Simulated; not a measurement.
# Tm4Pb2Pd4, a composed functional: a self-consistent calculation at fixed positions

Program: an electronic-structure code (development build), plane waves with its own PAW datasets. The cell is strained, with displaced atoms. It was generated, and needn't be a real material.

## Input

Lengths are in Å, energies in eV and positions fractional. Keys for the starting density, mixing and convergence are left out.

```yaml
crystal:
  lattice:
    - [7.72388, -0.128074, -0.009862]
    - [-0.128074, 7.480002, 0.036748]
    - [-0.004597, 0.017129, 3.582277]
  atoms:
    - { symbol: Tm, position: [0.166564, 0.682221, 0.498388] }
    - { symbol: Tm, position: [0.319715, 0.16337, 0.452926] }
    - { symbol: Tm, position: [0.821148, 0.324643, 0.51178] }
    - { symbol: Tm, position: [0.670345, 0.818174, 0.557995] }
    - { symbol: Pb, position: [0.01601, 0.999649, 0.985959] }
    - { symbol: Pb, position: [0.495535, 0.493061, 0.979496] }
    - { symbol: Pd, position: [0.372524, 0.86128, 0.036367] }
    - { symbol: Pd, position: [0.13634, 0.366339, 0.995756] }
    - { symbol: Pd, position: [0.657524, 0.115015, 0.022301] }
    - { symbol: Pd, position: [0.867778, 0.619854, 0.031545] }
kpoints:
  mp_grid: { grid: [3, 3, 5], shift: [0.5, 0.0, 0.5] }
magnetization:
  spin_polarized: false
scf:
  occupations: { method: fermi_dirac, width: 0.0162 }
  lower_state_search: "off"
hamiltonian:
  pseudopotentials: { kind: paw }
  xc: { exchange: { rpbe: 0.41, rpw86: 0.59 }, correlation: pbe }
basis:
  ecutwfc: 420
```

## Result

- Free energy: -103765.5773 eV per cell, -10376.5577 eV per atom (its zero depends on the PAW datasets)
- Energy extrapolated to zero smearing: -103765.5409 eV per cell
- Valence electrons: 192
- k-points at the start of the run: 23
- Spin: not polarised

Electrons near each atom are the smooth valence density's integral over a sphere (radii in Å: Tm 1.40, Pb 1.40, Pd 1.40). The spheres may overlap, only waves up to 11 Å⁻¹ are summed, and the values aren't ionic charges.

| Atom | Electrons |
|---|---|
| Tm 1 | 21.04 |
| Tm 2 | 21.04 |
| Tm 3 | 21.05 |
| Tm 4 | 21.03 |
| Pb 5 | 12.22 |
| Pb 6 | 12.16 |
| Pd 7 | 17.48 |
| Pd 8 | 17.43 |
| Pd 9 | 17.45 |
| Pd 10 | 17.41 |

Long-wave Fourier components of the smooth valence density, as its integral over the cell times exp(-iG·r), in electrons:

| h k l | d, Å | Re | Im |
|---|---|---|---|
| 1 0 0 | 7.721 | 1.98 | 0.24 |
| 0 1 0 | 7.477 | 1.40 | 1.76 |
| 1 -1 0 | 5.464 | -22.9 | 0.75 |
| 1 1 0 | 5.283 | -20.9 | -4.47 |
| 2 0 0 | 3.860 | -31.8 | -3.02 |
| 0 2 0 | 3.738 | -24.8 | -0.66 |
| 0 0 1 | 3.582 | 2.43 | -2.95 |
| 2 -1 0 | 3.478 | -16.8 | -8.82 |
| 1 -2 0 | 3.410 | 8.28 | 4.56 |
| 2 1 0 | 3.384 | 10.1 | 3.32 |
| 1 2 0 | 3.321 | -10.2 | -1.49 |
| 1 0 -1 | 3.252 | 9.08 | -0.42 |
| 1 0 1 | 3.247 | -9.29 | 1.20 |
| 0 1 1 | 3.243 | -5.70 | -3.41 |

This state isn't known to be the ground state.
